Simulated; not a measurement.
# Er4P8Cu4, r2SCAN: a self-consistent calculation at fixed positions

Program: an electronic-structure code (development build), plane waves with its own PAW datasets. The cell matches entry 1531905 of the Crystallography Open Database, at 1.045 times its volume per atom.

## Input

Lengths are in Å, energies in eV and positions fractional. Keys for the starting density, mixing and convergence are left out.

```yaml
crystal:
  lattice:
    - [3.791923, 0.0, 0.0]
    - [0.0, 19.521757, 0.0]
    - [-0.005946, 0.0, 3.782791]
  atoms:
    - { symbol: Er, position: [0.2305, 0.11717, 0.7509] }
    - { symbol: Er, position: [0.2695, 0.61717, 0.7491] }
    - { symbol: Er, position: [0.7695, 0.88283, 0.2491] }
    - { symbol: Er, position: [0.7305, 0.38283, 0.2509] }
    - { symbol: P, position: [0.289, 0.9989, 0.245] }
    - { symbol: P, position: [0.211, 0.4989, 0.255] }
    - { symbol: P, position: [0.711, 0.0011, 0.755] }
    - { symbol: P, position: [0.789, 0.5011, 0.745] }
    - { symbol: Cu, position: [0.2301, 0.2514, 0.2512] }
    - { symbol: Cu, position: [0.2699, 0.7514, 0.2488] }
    - { symbol: Cu, position: [0.7699, 0.7486, 0.7488] }
    - { symbol: Cu, position: [0.7301, 0.2486, 0.7512] }
    - { symbol: P, position: [0.2309, 0.3302, 0.7522] }
    - { symbol: P, position: [0.2691, 0.8302, 0.7478] }
    - { symbol: P, position: [0.7691, 0.6698, 0.2478] }
    - { symbol: P, position: [0.7309, 0.1698, 0.2522] }
kpoints:
  mp_grid: { grid: [5, 1, 5], shift: [0.5, 0.5, 0.0] }
magnetization:
  spin_polarized: false
scf:
  occupations: { method: fermi_dirac }
  lower_state_search: standard
hamiltonian:
  pseudopotentials: { kind: paw }
  xc: r2scan
total_charge: -2
basis:
  ecutwfc: 500
```

## Result

- Free energy: -80974.2127 eV per cell, -5060.8883 eV per atom (its zero depends on the PAW datasets)
- Energy extrapolated to zero smearing: -80973.4820 eV per cell
- Valence electrons: 206
- k-points at the start of the run: 13
- Spin: not polarised

Electrons near each atom are the smooth valence density's integral over a sphere (radii in Å: Er 1.40, P 1.39, Cu 1.40). The spheres may overlap, only waves up to 11 Å⁻¹ are summed, and the values aren't ionic charges.

| Atom | Electrons |
|---|---|
| Er 1 | 20.12 |
| Er 2 | 20.12 |
| Er 3 | 20.12 |
| Er 4 | 20.12 |
| P 5 | 4.53 |
| P 6 | 4.53 |
| P 7 | 4.53 |
| P 8 | 4.53 |
| Cu 9 | 18.87 |
| Cu 10 | 18.87 |
| Cu 11 | 18.87 |
| Cu 12 | 18.87 |
| P 13 | 4.80 |
| P 14 | 4.80 |
| P 15 | 4.80 |
| P 16 | 4.80 |

Long-wave Fourier components of the smooth valence density, as its integral over the cell times exp(-iG·r), in electrons:

| h k l | d, Å | Re | Im |
|---|---|---|---|
| 0 2 0 | 9.761 | -57.1 | 0.00 |
| 0 4 0 | 4.880 | 3.63 | 0.00 |
| 1 1 0 | 3.722 | 2.78 | 0.00 |
| 1 -1 0 | 3.722 | 2.78 | 0.00 |
| 0 1 1 | 3.714 | 0.53 | 0.00 |
| 0 1 -1 | 3.714 | 0.53 | 0.00 |
| 1 2 0 | 3.535 | -53.6 | 0.00 |
| 1 -2 0 | 3.535 | 53.6 | 0.00 |
| 0 2 1 | 3.527 | 56.4 | 0.00 |
| 0 2 -1 | 3.527 | -56.4 | 0.00 |
| 1 3 0 | 3.276 | -5.23 | 0.00 |
| 1 -3 0 | 3.276 | -5.23 | 0.00 |
| 0 3 1 | 3.270 | 0.17 | 0.00 |
| 0 3 -1 | 3.270 | 0.17 | 0.00 |

This state isn't known to be the ground state.
